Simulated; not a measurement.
# Hg6S4Cl4, r2SCAN: a self-consistent calculation at fixed positions

Program: an electronic-structure code (development build), plane waves with its own PAW datasets. The cell is disordered. It was generated, and needn't be a real material.

## Input

Lengths are in Å, energies in eV and positions fractional. Keys for the starting density, mixing and convergence are left out.

```yaml
crystal:
  lattice:
    - [7.576596, 0.949114, -0.294634]
    - [1.170842, 7.324811, -1.153876]
    - [1.138572, 0.053275, 7.033156]
  atoms:
    - { symbol: Hg, position: [0.689649, 0.700296, 0.497281] }
    - { symbol: Hg, position: [0.559374, 0.839134, 0.959073] }
    - { symbol: Hg, position: [0.884897, 0.487015, 0.060302] }
    - { symbol: Hg, position: [0.270041, 0.700083, 0.697844] }
    - { symbol: Hg, position: [0.799937, 0.137054, 0.804787] }
    - { symbol: Hg, position: [0.127113, 0.017615, 0.425936] }
    - { symbol: S, position: [0.483909, 0.546819, 0.20015] }
    - { symbol: S, position: [0.147005, 0.059441, 0.999306] }
    - { symbol: S, position: [0.870324, 0.904479, 0.166745] }
    - { symbol: S, position: [0.112441, 0.596368, 0.339653] }
    - { symbol: Cl, position: [0.740428, 0.281416, 0.371985] }
    - { symbol: Cl, position: [0.397807, 0.206302, 0.244193] }
    - { symbol: Cl, position: [0.044822, 0.411136, 0.646091] }
    - { symbol: Cl, position: [0.439728, 0.272905, 0.645194] }
kpoints:
  mp_grid: { grid: [3, 3, 3], shift: [0.5, 0.0, 0.5] }
magnetization:
  spin_polarized: false
scf:
  occupations: { method: fermi_dirac, width: 0.0103 }
  lower_state_search: "off"
hamiltonian:
  pseudopotentials: { kind: paw }
  xc: r2scan
basis:
  ecutwfc: 500
```

## Result

- Free energy: -90918.4037 eV per cell, -6494.1717 eV per atom (its zero depends on the PAW datasets)
- Energy extrapolated to zero smearing: -90918.4022 eV per cell
- Valence electrons: 172
- k-points at the start of the run: 14
- Spin: not polarised

Electrons near each atom are the smooth valence density's integral over a sphere (radii in Å: Hg 1.40, S 1.32, Cl 1.28). The spheres may overlap, only waves up to 11 Å⁻¹ are summed, and the values aren't ionic charges.

| Atom | Electrons |
|---|---|
| Hg 1 | 18.39 |
| Hg 2 | 18.36 |
| Hg 3 | 18.35 |
| Hg 4 | 18.35 |
| Hg 5 | 18.36 |
| Hg 6 | 18.32 |
| S 7 | 4.87 |
| S 8 | 4.87 |
| S 9 | 4.85 |
| S 10 | 4.85 |
| Cl 11 | 6.08 |
| Cl 12 | 6.05 |
| Cl 13 | 6.09 |
| Cl 14 | 6.06 |

Long-wave Fourier components of the smooth valence density, as the integral over the cell of the density times exp(-iG·r), in electrons:

| h k l | d, Å | Re | Im |
|---|---|---|---|
| 1 0 0 | 7.234 | 6.15 | 16.0 |
| 0 1 0 | 7.109 | 4.44 | 16.5 |
| 0 0 1 | 6.980 | -4.77 | 9.24 |
| 1 1 0 | 6.063 | 4.07 | -27.2 |
| 1 0 1 | 5.489 | -2.50 | 12.6 |
| 0 1 -1 | 5.438 | 4.43 | -9.29 |
| 1 0 -1 | 4.659 | -5.62 | 26.1 |
| 0 1 1 | 4.621 | -5.44 | 1.27 |
| 1 1 -1 | 4.580 | -5.56 | -20.6 |
| 1 1 1 | 4.574 | -26.3 | 14.1 |
| 1 -1 0 | 4.446 | -6.90 | 11.2 |
| 1 -1 1 | 4.146 | -58.7 | -8.91 |
| 2 1 0 | 3.705 | 20.6 | -27.9 |
| 1 2 0 | 3.654 | 37.4 | -15.1 |

This state isn't known to be the ground state.
